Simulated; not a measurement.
# Sr4N2Al6, a composed functional: a self-consistent calculation at fixed positions

Program: an electronic-structure code (development build), plane waves with its own PAW datasets. The cell is a known structure type with other elements put in, at an estimated volume. It was generated, and needn't be a real material.

## Input

Lengths are in Å, energies in eV and positions fractional. Keys for the starting density, mixing and convergence are left out.

```yaml
crystal:
  lattice:
    - [6.214185, 0.0, 0.0]
    - [-3.107092, 5.381647, 0.0]
    - [0.0, 0.0, 9.892123]
  atoms:
    - { symbol: Sr, position: [0.3333, 0.6667, 0.05962] }
    - { symbol: Sr, position: [0.6666, 0.3333, 0.55962] }
    - { symbol: Sr, position: [0.3333, 0.6667, 0.44038] }
    - { symbol: Sr, position: [0.6667, 0.3334, 0.94038] }
    - { symbol: "N", position: [0.0, 0.0, 0.0] }
    - { symbol: "N", position: [0.0, 0.0, 0.5] }
    - { symbol: Al, position: [0.8336, 0.6672, 0.25] }
    - { symbol: Al, position: [0.1664, 0.8336, 0.75] }
    - { symbol: Al, position: [0.3328, 0.1664, 0.25] }
    - { symbol: Al, position: [0.1664, 0.3328, 0.75] }
    - { symbol: Al, position: [0.8336, 0.1664, 0.25] }
    - { symbol: Al, position: [0.6672, 0.8336, 0.75] }
kpoints:
  mp_grid: { grid: [4, 4, 2], shift: [0.0, 0.0, 0.0] }
magnetization:
  spin_polarized: false
scf:
  occupations: { method: gaussian, width: 0.176 }
  lower_state_search: "off"
hamiltonian:
  pseudopotentials: { kind: paw }
  xc: { exchange: b88, correlation: pbe }
basis:
  ecutwfc: 420
```

## Result

- Free energy: -18233.6458 eV per cell, -1519.4705 eV per atom (its zero depends on the PAW datasets)
- Energy extrapolated to zero smearing: -18233.5683 eV per cell
- Valence electrons: 68
- k-points at the start of the run: 14
- Spin: not polarised

Electrons near each atom are the smooth valence density's integral over a sphere (radii in Å: Sr 1.40, N 1.02, Al 1.40). The spheres may overlap, only waves up to 11 Å⁻¹ are summed, and the values aren't ionic charges.

| Atom | Electrons |
|---|---|
| Sr 1 | 8.00 |
| Sr 2 | 8.00 |
| Sr 3 | 8.00 |
| Sr 4 | 8.00 |
| N 5 | 4.23 |
| N 6 | 4.23 |
| Al 7 | 1.71 |
| Al 8 | 1.71 |
| Al 9 | 1.71 |
| Al 10 | 1.71 |
| Al 11 | 1.71 |
| Al 12 | 1.71 |

Long-wave Fourier components of the smooth valence density, as its integral over the cell times exp(-iG·r), in electrons:

| h k l | d, Å | Re | Im |
|---|---|---|---|
| 0 1 0 | 5.382 | -3.91 | 0.00 |
| 1 0 0 | 5.382 | -3.91 | 0.00 |
| 1 -1 0 | 5.382 | -3.91 | 0.00 |
| 0 0 2 | 4.946 | 19.5 | 0.00 |
| 0 1 1 | 4.727 | 6.01 | 0.00 |
| 0 1 -1 | 4.727 | -6.01 | 0.00 |
| 1 0 1 | 4.727 | -6.01 | 0.00 |
| 1 0 -1 | 4.727 | 6.01 | 0.00 |
| 1 -1 1 | 4.727 | 6.01 | 0.00 |
| 1 -1 -1 | 4.727 | -6.01 | 0.00 |
| 0 1 2 | 3.642 | -1.13 | 0.00 |
| 0 1 -2 | 3.642 | -1.13 | 0.00 |
| 1 0 2 | 3.642 | -1.13 | 0.00 |
| 1 0 -2 | 3.642 | -1.13 | 0.00 |

This state isn't known to be the ground state.
